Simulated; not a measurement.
# Na3CrF6, r2SCAN: a self-consistent calculation at fixed positions

Program: an electronic-structure code (development build), plane waves with its own PAW datasets. The cell is a known structure type with other elements put in, at an estimated volume. It was generated, and needn't be a real material.

## Input

Lengths are in Å, energies in eV and positions fractional. Keys for the starting density, mixing and convergence are left out.

```yaml
crystal:
  lattice:
    - [0.0, 3.935492, 3.935492]
    - [3.935492, 0.0, 3.935492]
    - [3.935492, 3.935492, 0.0]
  atoms:
    - { symbol: Na, position: [0.0, 0.0, 0.0] }
    - { symbol: Na, position: [0.25, 0.25, 0.25] }
    - { symbol: Na, position: [0.75, 0.75, 0.75] }
    - { symbol: Cr, position: [0.5, 0.5, 0.5] }
    - { symbol: F, position: [0.2838, 0.2838, 0.7162] }
    - { symbol: F, position: [0.7162, 0.7162, 0.2838] }
    - { symbol: F, position: [0.7162, 0.2838, 0.2838] }
    - { symbol: F, position: [0.2838, 0.7162, 0.7162] }
    - { symbol: F, position: [0.2838, 0.7162, 0.2838] }
    - { symbol: F, position: [0.7162, 0.2838, 0.7162] }
kpoints:
  mp_grid: { grid: [4, 4, 4], shift: [0.0, 0.0, 0.0] }
magnetization:
  spin_polarized: true
  magnetic_field: -6.86
scf:
  occupations: { method: cold, width: 0.0213 }
hamiltonian:
  pseudopotentials: { kind: paw }
  xc: r2scan
basis:
  ecutwfc: 500
```

## Result

- Free energy: -12716.6332 eV per cell, -1271.6633 eV per atom (its zero depends on the PAW datasets)
- Energy extrapolated to zero smearing: -12716.6332 eV per cell
- Valence electrons: 83
- k-points at the start of the run: 8
- Spin: collinear
- Total spin moment of the cell: about -3.0 μB

Electrons near each atom are the smooth valence density's integral over a sphere (radii in Å: Na 1.40, Cr 1.40, F 0.96). The spheres may overlap, only waves up to 11 Å⁻¹ are summed, and the values aren't ionic charges. The spin moments are the program's own, from other spheres that don't overlap.

| Atom | Electrons | Spin moment, μB |
|---|---|---|
| Na 1 | 8.54 | 0.00 |
| Na 2 | 8.10 | 0.00 |
| Na 3 | 8.10 | 0.00 |
| Cr 4 | 17.98 | -2.12 |
| F 5 | 6.87 | -0.03 |
| F 6 | 6.87 | -0.03 |
| F 7 | 6.87 | -0.03 |
| F 8 | 6.87 | -0.03 |
| F 9 | 6.87 | -0.03 |
| F 10 | 6.87 | -0.03 |

Long-wave Fourier components of the smooth valence density, as its integral over the cell times exp(-iG·r), in electrons:

| h k l | d, Å | Re | Im |
|---|---|---|---|
| 0 0 1 | 4.544 | -11.8 | 0.00 |
| 0 1 0 | 4.544 | -11.8 | 0.00 |
| 1 0 0 | 4.544 | -11.8 | 0.00 |
| 1 1 1 | 4.544 | -11.8 | 0.00 |
| 0 1 1 | 3.936 | 17.0 | 0.00 |
| 1 0 1 | 3.936 | 17.0 | 0.00 |
| 1 1 0 | 3.936 | 17.0 | 0.00 |
| 0 1 -1 | 2.783 | 19.4 | 0.00 |
| 1 0 -1 | 2.783 | 19.4 | 0.00 |
| 1 1 2 | 2.783 | 19.4 | 0.00 |
| 1 2 1 | 2.783 | 19.4 | 0.00 |
| 1 -1 0 | 2.783 | 19.4 | 0.00 |
| 2 1 1 | 2.783 | 19.4 | 0.00 |
| 0 1 2 | 2.373 | -0.25 | 0.00 |

This state isn't known to be the ground state.
